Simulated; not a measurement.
# GaTiFe2, r2SCAN: a self-consistent calculation at fixed positions

Program: an electronic-structure code (development build), plane waves with its own PAW datasets. The cell matches entry 1524873 of the Crystallography Open Database, at 0.987 times its volume per atom.

## Input

Lengths are in Å, energies in eV and positions fractional. Keys for the starting density, mixing and convergence are left out.

```yaml
crystal:
  lattice:
    - [0.0, 2.91466859, 2.91466859]
    - [2.91466859, 0.0, 2.91466859]
    - [2.91466859, 2.91466859, 0.0]
  atoms:
    - { symbol: Ga, position: [0.0, 0.0, 0.0] }
    - { symbol: Ti, position: [0.5, 0.5, 0.5] }
    - { symbol: Fe, position: [0.25, 0.25, 0.25] }
    - { symbol: Fe, position: [0.75, 0.75, 0.75] }
kpoints:
  mp_grid: { grid: [5, 5, 5], shift: [0.0, 0.0, 0.0] }
magnetization:
  spin_polarized: false
scf:
  occupations: { method: gaussian, width: 0.0127 }
  lower_state_search: "off"
hamiltonian:
  pseudopotentials: { kind: paw }
  xc: r2scan
basis:
  ecutwfc: 500
```

## Result

- Free energy: -15266.9759 eV per cell, -3816.7440 eV per atom (its zero depends on the PAW datasets)
- Energy extrapolated to zero smearing: -15266.9754 eV per cell
- Valence electrons: 57
- k-points at the start of the run: 10
- Spin: not polarised

Electrons near each atom are the smooth valence density's integral over a sphere (radii in Å: Ga 1.40, Ti 1.40, Fe 1.40). The spheres may overlap, only waves up to 11 Å⁻¹ are summed, and the values aren't ionic charges.

| Atom | Electrons |
|---|---|
| Ga 1 | 12.65 |
| Ti 2 | 11.37 |
| Fe 3 | 16.14 |
| Fe 4 | 16.14 |

Long-wave Fourier components of the smooth valence density, as the integral over the cell of the density times exp(-iG·r), in electrons:

| h k l | d, Å | Re | Im |
|---|---|---|---|
| 0 0 1 | 3.366 | 1.72 | 0.00 |
| 0 1 0 | 3.366 | 1.72 | 0.00 |
| 1 0 0 | 3.366 | 1.72 | 0.00 |
| 1 1 1 | 3.366 | 1.72 | 0.00 |
| 0 1 1 | 2.915 | -6.50 | 0.00 |
| 1 0 1 | 2.915 | -6.50 | 0.00 |
| 1 1 0 | 2.915 | -6.50 | 0.00 |
| 0 1 -1 | 2.061 | 29.2 | 0.00 |
| 1 0 -1 | 2.061 | 29.2 | 0.00 |
| 1 1 2 | 2.061 | 29.2 | 0.00 |
| 1 2 1 | 2.061 | 29.2 | 0.00 |
| 1 -1 0 | 2.061 | 29.2 | 0.00 |
| 2 1 1 | 2.061 | 29.2 | 0.00 |
| 0 1 2 | 1.758 | 2.27 | 0.00 |

This state isn't known to be the ground state. Spin polarisation was switched off, and a magnetic state may lie much lower.
